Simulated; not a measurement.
# Ir2O2Br2, a composed functional: a self-consistent calculation at fixed positions

Program: an electronic-structure code (development build), plane waves with its own PAW datasets. The cell is a known structure type with other elements put in, at an estimated volume. It was generated, and needn't be a real material.

## Input

Lengths are in Å, energies in eV and positions fractional. Keys for the starting density, mixing and convergence are left out.

```yaml
crystal:
  lattice:
    - [3.497282, 0.0, 0.0]
    - [0.0, 3.118964, 0.0]
    - [0.0, 0.0, 7.470485]
  atoms:
    - { symbol: Ir, position: [0.0, 0.5, 0.113] }
    - { symbol: Ir, position: [0.5, 0.0, 0.887] }
    - { symbol: O, position: [0.0, 0.0, 0.98] }
    - { symbol: O, position: [0.5, 0.5, 0.02] }
    - { symbol: Br, position: [0.0, 0.0, 0.336] }
    - { symbol: Br, position: [0.5, 0.5, 0.664] }
kpoints:
  mp_grid: { grid: [5, 6, 3], shift: [0.0, 0.5, 0.5] }
magnetization:
  spin_polarized: false
scf:
  occupations: { method: fermi_dirac }
  lower_state_search: "off"
hamiltonian:
  pseudopotentials: { kind: paw }
  xc:
    exchange: { pbe: { weight: 1.0, kappa: 0.736, mu: 0.207 } }
    correlation: pbesol
basis:
  ecutwfc: 420
```

## Result

- Free energy: -30545.2956 eV per cell, -5090.8826 eV per atom (its zero depends on the PAW datasets)
- Energy extrapolated to zero smearing: -30545.2640 eV per cell
- Valence electrons: 60
- k-points at the start of the run: 18
- Spin: not polarised

Electrons near each atom are the smooth valence density's integral over a sphere (radii in Å: Ir 1.40, O 0.95, Br 1.40). The spheres may overlap, only waves up to 11 Å⁻¹ are summed, and the values aren't ionic charges.

| Atom | Electrons |
|---|---|
| Ir 1 | 17.73 |
| Ir 2 | 17.73 |
| O 3 | 6.23 |
| O 4 | 6.23 |
| Br 5 | 6.61 |
| Br 6 | 6.61 |

Long-wave Fourier components of the smooth valence density, as its integral over the cell times exp(-iG·r), in electrons:

| h k l | d, Å | Re | Im |
|---|---|---|---|
| 0 0 1 | 7.471 | 28.4 | 0.00 |
| 0 0 2 | 3.735 | 9.10 | 0.00 |
| 1 0 1 | 3.167 | 0.00 | -17.8 |
| 1 0 -1 | 3.167 | 0.00 | 17.8 |
| 0 1 1 | 2.878 | 0.00 | 9.03 |
| 0 1 -1 | 2.878 | 0.00 | -9.03 |
| 1 0 2 | 2.553 | 0.00 | -11.1 |
| 1 0 -2 | 2.553 | 0.00 | 11.1 |
| 0 0 3 | 2.490 | 2.30 | 0.00 |
| 0 1 2 | 2.394 | 0.00 | 20.1 |
| 0 1 -2 | 2.394 | 0.00 | -20.1 |
| 1 1 0 | 2.328 | -4.65 | 0.00 |
| 1 -1 0 | 2.328 | -4.65 | 0.00 |
| 1 1 1 | 2.222 | -4.99 | 0.00 |

This state isn't known to be the ground state.
